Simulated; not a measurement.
# HoP, r2SCANh: a self-consistent calculation at fixed positions

Program: an electronic-structure code (development build), plane waves with its own PAW datasets. The cell matches entry 1537718 of the Crystallography Open Database, at 1.010 times its volume per atom.

## Input

Lengths are in Å, energies in eV and positions fractional. Keys for the starting density, mixing and convergence are left out.

```yaml
crystal:
  lattice:
    - [0.0, 2.818859, 2.818859]
    - [2.818859, 0.0, 2.818859]
    - [2.818859, 2.818859, 0.0]
  atoms:
    - { symbol: Ho, position: [0.0, 0.0, 0.0] }
    - { symbol: P, position: [0.5, 0.5, 0.5] }
kpoints:
  mp_grid: { grid: [3, 3, 3], shift: [0, 0, 0] }
magnetization:
  spin_polarized: false
scf:
  occupations: { method: fermi_dirac, width: 0.0334 }
hamiltonian:
  pseudopotentials: { kind: paw }
  xc: r2scanh
basis:
  ecutwfc: 500
```

## Result

The hybrid ran on the mesh above. Its free energy and density were then corrected to a 6×6×6 mesh, by adding the change that an r2SCAN run showed between the two meshes.

- Free energy: -12087.7112 eV per cell, -6043.8556 eV per atom (its zero depends on the PAW datasets)
- Valence electrons: 26
- Spin: not polarised

Electrons near each atom are the smooth valence density's integral over a sphere (radii in Å: Ho 1.40, P 1.39). The spheres may overlap, only waves up to 11 Å⁻¹ are summed, and the values aren't ionic charges.

| Atom | Electrons |
|---|---|
| Ho 1 | 18.80 |
| P 2 | 4.69 |

Long-wave Fourier components of the smooth valence density, as its integral over the cell times exp(-iG·r), in electrons:

| h k l | d, Å | Re | Im |
|---|---|---|---|
| 0 0 1 | 3.255 | 12.0 | 0.00 |
| 0 1 0 | 3.255 | 12.0 | 0.00 |
| 1 0 0 | 3.255 | 12.0 | 0.00 |
| 1 1 1 | 3.255 | 12.0 | 0.00 |
| 0 1 1 | 2.819 | 14.5 | 0.00 |
| 1 0 1 | 2.819 | 14.5 | 0.00 |
| 1 1 0 | 2.819 | 14.4 | 0.00 |
| 1 2 1 | 1.993 | 9.54 | 0.00 |
| 2 1 1 | 1.993 | 9.54 | 0.00 |
| 0 1 -1 | 1.993 | 9.55 | 0.00 |
| 1 0 -1 | 1.993 | 9.55 | 0.00 |
| 1 1 2 | 1.993 | 9.53 | 0.00 |
| 1 -1 0 | 1.993 | 9.55 | 0.00 |
| 0 1 2 | 1.700 | 7.59 | 0.00 |

This state isn't known to be the ground state.
